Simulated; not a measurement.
# Au2Nd, r2SCAN: a self-consistent calculation at fixed positions

Program: an electronic-structure code (development build), plane waves with its own PAW datasets. The cell is a known structure type with other elements put in, then strained and with its atoms displaced. It was generated, and needn't be a real material.

## Input

Lengths are in Å, energies in eV and positions fractional. Keys for the starting density, mixing and convergence are left out.

```yaml
crystal:
  lattice:
    - [4.900496, 0.029519, -0.064495]
    - [-2.424684, 4.212439, 0.057121]
    - [-0.042161, 0.018775, 3.157601]
  atoms:
    - { symbol: Au, position: [0.368367, 0.720488, 0.388619] }
    - { symbol: Au, position: [0.64131, 0.343101, 0.582422] }
    - { symbol: Nd, position: [0.003954, 0.042586, 0.950779] }
kpoints:
  mp_grid: { grid: [4, 4, 6], shift: [0.0, 0.0, 0.5] }
magnetization:
  spin_polarized: false
scf:
  occupations: { method: fermi_dirac }
  lower_state_search: standard
hamiltonian:
  pseudopotentials: { kind: paw }
  xc: r2scan
basis:
  ecutwfc: 500
```

## Result

- Free energy: -33671.4163 eV per cell, -11223.8054 eV per atom (its zero depends on the PAW datasets)
- Energy extrapolated to zero smearing: -33671.2389 eV per cell
- Valence electrons: 52
- k-points at the start of the run: 48
- Spin: not polarised

Electrons near each atom are the smooth valence density's integral over a sphere (radii in Å: Au 1.40, Nd 1.40). The spheres may overlap, only waves up to 11 Å⁻¹ are summed, and the values aren't ionic charges.

| Atom | Electrons |
|---|---|
| Au 1 | 17.91 |
| Au 2 | 17.92 |
| Nd 3 | 11.59 |

Long-wave Fourier components of the smooth valence density, as its integral over the cell times exp(-iG·r), in electrons:

| h k l | d, Å | Re | Im |
|---|---|---|---|
| 1 0 0 | 4.261 | -10.2 | 0.36 |
| 0 1 0 | 4.227 | -2.07 | -0.22 |
| 1 -1 0 | 4.216 | -4.38 | -0.06 |
| 0 0 1 | 3.157 | -13.4 | 0.30 |
| 1 -1 -1 | 2.563 | 2.49 | -0.57 |
| 1 0 -1 | 2.558 | 24.1 | -4.05 |
| 0 1 1 | 2.544 | 21.7 | -1.58 |
| 1 0 1 | 2.516 | 6.89 | 1.55 |
| 0 1 -1 | 2.515 | 0.07 | -1.53 |
| 1 -1 1 | 2.493 | 20.8 | 7.00 |
| 1 1 0 | 2.456 | 22.1 | -5.50 |
| 2 -1 0 | 2.450 | 22.9 | 3.58 |
| 1 -2 0 | 2.430 | 21.6 | 9.06 |
| 2 0 0 | 2.131 | 1.40 | -0.04 |

This state isn't known to be the ground state.
